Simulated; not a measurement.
# Zn2Ni2Cu4, r2SCAN: a self-consistent calculation at fixed positions

Program: an electronic-structure code (development build), plane waves with its own PAW datasets. The cell is strained, with displaced atoms. It was generated, and needn't be a real material.

## Input

Lengths are in Å, energies in eV and positions fractional. Keys for the starting density, mixing and convergence are left out.

```yaml
crystal:
  lattice:
    - [6.990818, -0.118566, -0.14847]
    - [-0.059283, 3.500802, -0.070357]
    - [-0.074235, -0.070357, 3.526073]
  atoms:
    - { symbol: Zn, position: [0.249105, 0.500437, 0.006751] }
    - { symbol: Zn, position: [0.746198, 0.500654, 0.003749] }
    - { symbol: Ni, position: [0.994104, 0.020384, 0.995318] }
    - { symbol: Ni, position: [0.500879, 0.001624, 0.004879] }
    - { symbol: Cu, position: [0.002213, 0.493081, 0.506741] }
    - { symbol: Cu, position: [0.501312, 0.498267, 0.501119] }
    - { symbol: Cu, position: [0.247536, 0.985908, 0.495433] }
    - { symbol: Cu, position: [0.745885, 0.991566, 0.487622] }
kpoints:
  mp_grid: { grid: [3, 5, 5], shift: [0.5, 0.5, 0.0] }
magnetization:
  spin_polarized: false
scf:
  occupations: { method: fermi_dirac }
  lower_state_search: "off"
hamiltonian:
  pseudopotentials: { kind: paw }
  xc: r2scan
basis:
  ecutwfc: 500
```

## Result

- Free energy: -44867.3881 eV per cell, -5608.4235 eV per atom (its zero depends on the PAW datasets)
- Energy extrapolated to zero smearing: -44867.3511 eV per cell
- Valence electrons: 136
- k-points at the start of the run: 38
- Spin: not polarised

Electrons near each atom are the smooth valence density's integral over a sphere (radii in Å: Zn 1.40, Ni 1.38, Cu 1.40). The spheres may overlap, only waves up to 11 Å⁻¹ are summed, and the values aren't ionic charges.

| Atom | Electrons |
|---|---|
| Zn 1 | 11.94 |
| Zn 2 | 11.98 |
| Ni 3 | 18.08 |
| Ni 4 | 18.10 |
| Cu 5 | 19.13 |
| Cu 6 | 19.15 |
| Cu 7 | 19.13 |
| Cu 8 | 19.16 |

Long-wave Fourier components of the smooth valence density, as the integral over the cell of the density times exp(-iG·r), in electrons:

| h k l | d, Å | Re | Im |
|---|---|---|---|
| 1 0 0 | 6.983 | -0.40 | 0.62 |
| 0 0 1 | 3.522 | -14.6 | -1.52 |
| 0 1 0 | 3.497 | 10.8 | -0.60 |
| 2 0 0 | 3.491 | 11.0 | -1.60 |
| 1 0 -1 | 3.200 | -0.57 | -0.68 |
| 1 -1 0 | 3.172 | -0.69 | 2.86 |
| 1 0 1 | 3.091 | 0.56 | 2.11 |
| 1 1 0 | 3.084 | 0.47 | -1.41 |
| 2 0 -1 | 2.535 | 9.64 | -0.54 |
| 0 1 -1 | 2.534 | 9.45 | -1.24 |
| 2 -1 0 | 2.515 | -13.5 | 5.09 |
| 0 1 1 | 2.432 | 9.54 | -4.33 |
| 2 1 0 | 2.429 | -13.0 | -3.58 |
| 2 0 1 | 2.427 | 9.23 | 4.48 |

This state isn't known to be the ground state. Spin polarisation was switched off, and a magnetic state may lie much lower.
